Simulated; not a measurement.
# Lu2Pt4Si4, PBE: a self-consistent calculation at fixed positions

Program: an electronic-structure code (development build), plane waves with its own PAW datasets. The cell is a known structure type with other elements put in, at an estimated volume. It was generated, and needn't be a real material.

## Input

Lengths are in Å, energies in eV and positions fractional. Keys for the starting density, mixing and convergence are left out.

```yaml
crystal:
  lattice:
    - [4.193877, 0.0, 0.0]
    - [0.0, 4.193877, 0.0]
    - [0.0, 0.0, 9.682928]
  atoms:
    - { symbol: Lu, position: [0.0, 0.5, 0.2515] }
    - { symbol: Lu, position: [0.5, 0.0, 0.7485] }
    - { symbol: Pt, position: [0.0, 0.0, 0.0] }
    - { symbol: Pt, position: [0.5, 0.5, 0.0] }
    - { symbol: Pt, position: [0.0, 0.5, 0.6221] }
    - { symbol: Pt, position: [0.5, 0.0, 0.3779] }
    - { symbol: Si, position: [0.0, 0.5, 0.8665] }
    - { symbol: Si, position: [0.5, 0.0, 0.1335] }
    - { symbol: Si, position: [0.0, 0.0, 0.5] }
    - { symbol: Si, position: [0.5, 0.5, 0.5] }
kpoints:
  mp_grid: { grid: [4, 4, 2], shift: [0.5, 0.5, 0.5] }
magnetization:
  spin_polarized: false
scf:
  occupations: { method: fermi_dirac }
  lower_state_search: "off"
hamiltonian:
  pseudopotentials: { kind: paw }
  xc: pbe
basis:
  ecutwfc: 420
```

## Result

- Free energy: -82110.2726 eV per cell, -8211.0273 eV per atom (its zero depends on the PAW datasets)
- Energy extrapolated to zero smearing: -82110.2117 eV per cell
- Valence electrons: 138
- k-points at the start of the run: 3
- Spin: not polarised

Electrons near each atom are the smooth valence density's integral over a sphere (radii in Å: Lu 1.40, Pt 1.40, Si 1.40). The spheres may overlap, only waves up to 11 Å⁻¹ are summed, and the values aren't ionic charges.

| Atom | Electrons |
|---|---|
| Lu 1 | 22.78 |
| Lu 2 | 22.78 |
| Pt 3 | 17.21 |
| Pt 4 | 17.21 |
| Pt 5 | 17.44 |
| Pt 6 | 17.44 |
| Si 7 | 3.87 |
| Si 8 | 3.87 |
| Si 9 | 3.85 |
| Si 10 | 3.85 |

Long-wave Fourier components of the smooth valence density, as its integral over the cell times exp(-iG·r), in electrons:

| h k l | d, Å | Re | Im |
|---|---|---|---|
| 0 0 1 | 9.683 | 6.78 | 0.00 |
| 0 0 2 | 4.841 | -7.48 | 0.00 |
| 0 1 1 | 3.848 | 0.00 | 17.8 |
| 0 1 -1 | 3.848 | 0.00 | -17.8 |
| 1 0 1 | 3.848 | 0.00 | -17.8 |
| 1 0 -1 | 3.848 | 0.00 | 17.8 |
| 0 0 3 | 3.228 | 34.9 | 0.00 |
| 0 1 2 | 3.170 | 0.00 | 19.7 |
| 0 1 -2 | 3.170 | 0.00 | -19.7 |
| 1 0 2 | 3.170 | 0.00 | -19.7 |
| 1 0 -2 | 3.170 | 0.00 | 19.7 |
| 1 1 0 | 2.966 | -33.9 | 0.00 |
| 1 -1 0 | 2.966 | -33.9 | 0.00 |
| 1 1 1 | 2.836 | 32.7 | 0.00 |

This state isn't known to be the ground state.
